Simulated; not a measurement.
# Sr2Br4O8, a composed functional: a self-consistent calculation at fixed positions

Program: an electronic-structure code (development build), plane waves with its own PAW datasets. The cell is a known structure type with other elements put in, at an estimated volume. It was generated, and needn't be a real material.

## Input

Lengths are in Å, energies in eV and positions fractional. Keys for the starting density, mixing and convergence are left out.

```yaml
crystal:
  lattice:
    - [6.231935, 0.0, 0.0]
    - [3.115968, -6.644678, 0.0]
    - [0.0, 0.0, -6.230685]
  atoms:
    - { symbol: Sr, position: [0.25, 0.5, 0.75] }
    - { symbol: Sr, position: [0.75, 0.5, 0.25] }
    - { symbol: Br, position: [0.5746, 0.8508, 0.75] }
    - { symbol: Br, position: [0.9254, 0.1492, 0.75] }
    - { symbol: Br, position: [0.4254, 0.1492, 0.25] }
    - { symbol: Br, position: [0.0746, 0.8508, 0.25] }
    - { symbol: O, position: [0.489, 0.7106, 0.8995] }
    - { symbol: O, position: [0.011, 0.2894, 0.8995] }
    - { symbol: O, position: [0.6996, 0.2894, 0.6005] }
    - { symbol: O, position: [0.8004, 0.7106, 0.6005] }
    - { symbol: O, position: [0.511, 0.2894, 0.1005] }
    - { symbol: O, position: [0.989, 0.7106, 0.1005] }
    - { symbol: O, position: [0.3004, 0.7106, 0.3995] }
    - { symbol: O, position: [0.1996, 0.2894, 0.3995] }
kpoints:
  mp_grid: { grid: [3, 3, 3], shift: [0.0, 0.0, 0.5] }
magnetization:
  spin_polarized: false
scf:
  occupations: { method: fermi_dirac }
  lower_state_search: "off"
hamiltonian:
  pseudopotentials: { kind: paw }
  xc: { exchange: rpw86, correlation: lyp }
basis:
  ecutwfc: 420
```

## Result

- Free energy: -23012.5849 eV per cell, -1643.7561 eV per atom (its zero depends on the PAW datasets)
- Energy extrapolated to zero smearing: -23012.5848 eV per cell
- Valence electrons: 96
- k-points at the start of the run: 8
- Spin: not polarised

Electrons near each atom are the smooth valence density's integral over a sphere (radii in Å: Sr 1.40, Br 1.40, O 0.95). The spheres may overlap, only waves up to 11 Å⁻¹ are summed, and the values aren't ionic charges.

| Atom | Electrons |
|---|---|
| Sr 1 | 7.94 |
| Sr 2 | 7.94 |
| Br 3 | 7.63 |
| Br 4 | 7.63 |
| Br 5 | 7.63 |
| Br 6 | 7.63 |
| O 7 | 5.79 |
| O 8 | 5.79 |
| O 9 | 5.79 |
| O 10 | 5.79 |
| O 11 | 5.79 |
| O 12 | 5.79 |
| O 13 | 5.79 |
| O 14 | 5.79 |

Long-wave Fourier components of the smooth valence density, as its integral over the cell times exp(-iG·r), in electrons:

| h k l | d, Å | Re | Im |
|---|---|---|---|
| 0 1 0 | 6.645 | -14.0 | 0.00 |
| 1 0 1 | 4.182 | -5.59 | 0.00 |
| 1 0 -1 | 4.182 | 5.59 | 0.00 |
| 1 1 1 | 4.182 | 5.59 | 0.00 |
| 1 1 -1 | 4.182 | -5.59 | 0.00 |
| 0 2 0 | 3.322 | -26.3 | 0.00 |
| 1 2 1 | 3.124 | 25.6 | 0.00 |
| 1 2 -1 | 3.124 | -25.6 | 0.00 |
| 1 -1 1 | 3.124 | -25.6 | 0.00 |
| 1 -1 -1 | 3.124 | 25.6 | 0.00 |
| 2 1 0 | 3.116 | 6.71 | 0.00 |
| 0 0 2 | 3.115 | -9.38 | 0.00 |
| 2 0 0 | 2.821 | 0.07 | 0.00 |
| 2 2 0 | 2.821 | 0.07 | 0.00 |

This state isn't known to be the ground state.
